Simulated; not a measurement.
# YO, a composed functional: a self-consistent calculation at fixed positions

Program: an electronic-structure code (development build), plane waves with its own PAW datasets. The system is an isolated atom, molecule or cluster in a periodic box.

## Input

Lengths are in Å, energies in eV and positions fractional. Keys for the starting density, mixing and convergence are left out.

```yaml
crystal:
  lattice:
    - [10.58821, 0.0, 0.0]
    - [0.0, 12.283519, 0.0]
    - [0.0, 0.0, 12.251308]
  atoms:
    - { symbol: "Y", position: [0.528988, 0.482968, 0.742897] }
    - { symbol: O, position: [0.483457, 0.657016, 0.616539] }
kpoints:
  mp_grid: { grid: [1, 1, 1], shift: [0.0, 0.0, 0.0] }
magnetization:
  spin_polarized: false
scf:
  occupations: { method: fermi_dirac }
  lower_state_search: "off"
hamiltonian:
  pseudopotentials: { kind: paw }
  xc: { exchange: slater, correlation: lyp }
basis:
  ecutwfc: 420
```

## Result

- Free energy: -4240.9093 eV per cell, -2120.4547 eV per atom (its zero depends on the PAW datasets)
- Energy extrapolated to zero smearing: -4240.7987 eV per cell
- Valence electrons: 17
- k-points at the start of the run: 1
- Spin: not polarised

Electrons near each atom are the smooth valence density's integral over a sphere (radii in Å: Y 1.40, O 0.95). The spheres may overlap, only waves up to 11 Å⁻¹ are summed, and the values aren't ionic charges.

| Atom | Electrons |
|---|---|
| Y 1 | 8.56 |
| O 2 | 5.21 |

Long-wave Fourier components of the smooth valence density, as its integral over the cell times exp(-iG·r), in electrons:

| h k l | d, Å | Re | Im |
|---|---|---|---|
| 0 1 0 | 12.284 | -13.3 | 4.32 |
| 0 0 1 | 12.251 | -5.22 | 14.1 |
| 1 0 0 | 10.588 | -15.8 | 1.08 |
| 0 1 1 | 8.674 | 0.48 | -15.4 |
| 0 1 -1 | 8.674 | 5.50 | 7.68 |
| 1 1 0 | 8.020 | 13.1 | -5.47 |
| 1 -1 0 | 8.020 | 11.6 | 2.90 |
| 1 0 1 | 8.011 | 3.76 | -12.7 |
| 1 0 -1 | 8.011 | 6.20 | 13.5 |
| 1 1 1 | 6.710 | 0.53 | 14.7 |
| 1 1 -1 | 6.710 | -7.03 | -7.73 |
| 1 -1 1 | 6.710 | -3.60 | 6.29 |
| 1 -1 -1 | 6.710 | -1.35 | -14.1 |
| 0 2 0 | 6.142 | 5.91 | -3.72 |

This state isn't known to be the ground state.
